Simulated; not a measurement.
# Ge6ZrCo6, r2SCAN: a self-consistent calculation at fixed positions

Program: an electronic-structure code (development build), plane waves with its own PAW datasets. The cell is a slab in vacuum. It was generated, and needn't be a real material.

## Input

Lengths are in Å, energies in eV and positions fractional. Keys for the starting density, mixing and convergence are left out.

```yaml
crystal:
  lattice:
    - [5.202066, 0.0, 0.0]
    - [-0.152903, -7.75712, 0.0]
    - [0.0, 0.0, 14.796541]
  atoms:
    - { symbol: Ge, position: [0.620582, 0.991761, 0.180326] }
    - { symbol: Ge, position: [0.092714, 0.974574, 0.247711] }
    - { symbol: Ge, position: [0.119733, 0.642978, 0.060437] }
    - { symbol: Ge, position: [0.066782, 0.365572, 0.058312] }
    - { symbol: Zr, position: [0.074893, 0.99132, 0.049327] }
    - { symbol: Co, position: [0.819066, 0.751502, 0.212055] }
    - { symbol: Co, position: [0.349848, 0.722807, 0.199339] }
    - { symbol: Co, position: [0.570838, 0.727201, 0.057943] }
    - { symbol: Co, position: [0.644665, 0.275987, 0.058621] }
    - { symbol: Co, position: [0.267298, 0.237555, 0.226804] }
    - { symbol: Co, position: [0.845489, 0.19179, 0.207293] }
    - { symbol: Ge, position: [0.573656, 0.481573, 0.160147] }
    - { symbol: Ge, position: [0.05029, 0.484906, 0.2507] }
kpoints:
  mp_grid: { grid: [4, 3, 1], shift: [0.5, 0.5, 0.0] }
magnetization:
  spin_polarized: false
scf:
  occupations: { method: methfessel_paxton, width: 0.0224 }
  lower_state_search: "off"
hamiltonian:
  pseudopotentials: { kind: paw }
  xc: r2scan
basis:
  ecutwfc: 500
```

## Result

- Free energy: -60790.2698 eV per cell, -4676.1746 eV per atom (its zero depends on the PAW datasets)
- Energy extrapolated to zero smearing: -60790.2696 eV per cell
- Valence electrons: 198
- k-points at the start of the run: 6
- Spin: not polarised

Electrons near each atom are the smooth valence density's integral over a sphere (radii in Å: Ge 1.40, Zr 1.40, Co 1.39). The spheres may overlap, only waves up to 11 Å⁻¹ are summed, and the values aren't ionic charges.

| Atom | Electrons |
|---|---|
| Ge 1 | 13.66 |
| Ge 2 | 13.35 |
| Ge 3 | 13.28 |
| Ge 4 | 13.19 |
| Zr 5 | 9.74 |
| Co 6 | 16.93 |
| Co 7 | 16.93 |
| Co 8 | 16.48 |
| Co 9 | 16.57 |
| Co 10 | 16.82 |
| Co 11 | 17.37 |
| Ge 12 | 13.25 |
| Ge 13 | 12.98 |

Long-wave Fourier components of the smooth valence density, as its integral over the cell times exp(-iG·r), in electrons:

| h k l | d, Å | Re | Im |
|---|---|---|---|
| 0 0 1 | 14.796 | 97.2 | -142 |
| 0 1 0 | 7.757 | -6.90 | 1.96 |
| 0 0 2 | 7.398 | -44.8 | -97.0 |
| 0 1 1 | 6.870 | -9.71 | 2.44 |
| 0 1 -1 | 6.870 | -11.5 | 3.41 |
| 0 1 2 | 5.354 | -9.75 | 9.05 |
| 0 1 -2 | 5.354 | -18.4 | -6.51 |
| 1 0 0 | 5.201 | 11.1 | 3.61 |
| 0 0 3 | 4.932 | -33.9 | 13.9 |
| 1 0 1 | 4.907 | -3.01 | -2.07 |
| 1 0 -1 | 4.907 | -5.32 | 18.2 |
| 1 -1 0 | 4.360 | -0.89 | 19.4 |
| 1 1 0 | 4.281 | 7.18 | -5.20 |
| 1 0 2 | 4.255 | 1.15 | 16.5 |

This state isn't known to be the ground state.
